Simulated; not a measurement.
# B2Os3In, r2SCAN: a self-consistent calculation at fixed positions

Program: an electronic-structure code (development build), plane waves with its own PAW datasets. The cell is a known structure type with other elements put in, at an estimated volume. It was generated, and needn't be a real material.

## Input

Lengths are in Å, energies in eV and positions fractional. Keys for the starting density, mixing and convergence are left out.

```yaml
crystal:
  lattice:
    - [5.440706, 0.0, 0.0]
    - [-2.720353, 4.711791, 0.0]
    - [0.0, 0.0, 3.055972]
  atoms:
    - { symbol: B, position: [0.3333, 0.6667, 0.0] }
    - { symbol: B, position: [0.6666, 0.3333, 0.0] }
    - { symbol: Os, position: [0.5, 0.0, 0.5] }
    - { symbol: Os, position: [0.5, 0.5, 0.5] }
    - { symbol: Os, position: [0.0, 0.5, 0.5] }
    - { symbol: In, position: [0.0, 0.0, 0.0] }
kpoints:
  mp_grid: { grid: [4, 4, 6], shift: [0.0, 0.0, 0.5] }
magnetization:
  spin_polarized: false
scf:
  occupations: { method: fermi_dirac, width: 0.1085 }
  lower_state_search: "off"
hamiltonian:
  pseudopotentials: { kind: paw }
  xc: r2scan
basis:
  ecutwfc: 500
```

## Result

- Free energy: -40116.0432 eV per cell, -6686.0072 eV per atom (its zero depends on the PAW datasets)
- Energy extrapolated to zero smearing: -40115.9590 eV per cell
- Valence electrons: 67
- k-points at the start of the run: 21
- Spin: not polarised

Electrons near each atom are the smooth valence density's integral over a sphere (radii in Å: B 1.15, Os 1.40, In 1.40). The spheres may overlap, only waves up to 11 Å⁻¹ are summed, and the values aren't ionic charges.

| Atom | Electrons |
|---|---|
| B 1 | 3.34 |
| B 2 | 3.34 |
| Os 3 | 15.24 |
| Os 4 | 15.24 |
| Os 5 | 15.24 |
| In 6 | 11.31 |

Long-wave Fourier components of the smooth valence density, as its integral over the cell times exp(-iG·r), in electrons:

| h k l | d, Å | Re | Im |
|---|---|---|---|
| 0 1 0 | 4.712 | -4.65 | 0.00 |
| 1 0 0 | 4.712 | -4.66 | 0.00 |
| 1 -1 0 | 4.712 | -4.66 | 0.00 |
| 0 0 1 | 3.056 | -17.3 | 0.00 |
| 1 1 0 | 2.720 | 0.87 | 0.00 |
| 1 -2 0 | 2.720 | 0.87 | 0.00 |
| 2 -1 0 | 2.720 | 0.87 | 0.00 |
| 0 1 1 | 2.564 | 12.9 | 0.00 |
| 0 1 -1 | 2.564 | 12.9 | 0.00 |
| 1 0 1 | 2.564 | 12.9 | 0.00 |
| 1 0 -1 | 2.564 | 12.9 | 0.00 |
| 1 -1 1 | 2.564 | 12.9 | 0.00 |
| 1 -1 -1 | 2.564 | 12.9 | 0.00 |
| 0 2 0 | 2.356 | 25.2 | 0.00 |

This state isn't known to be the ground state.
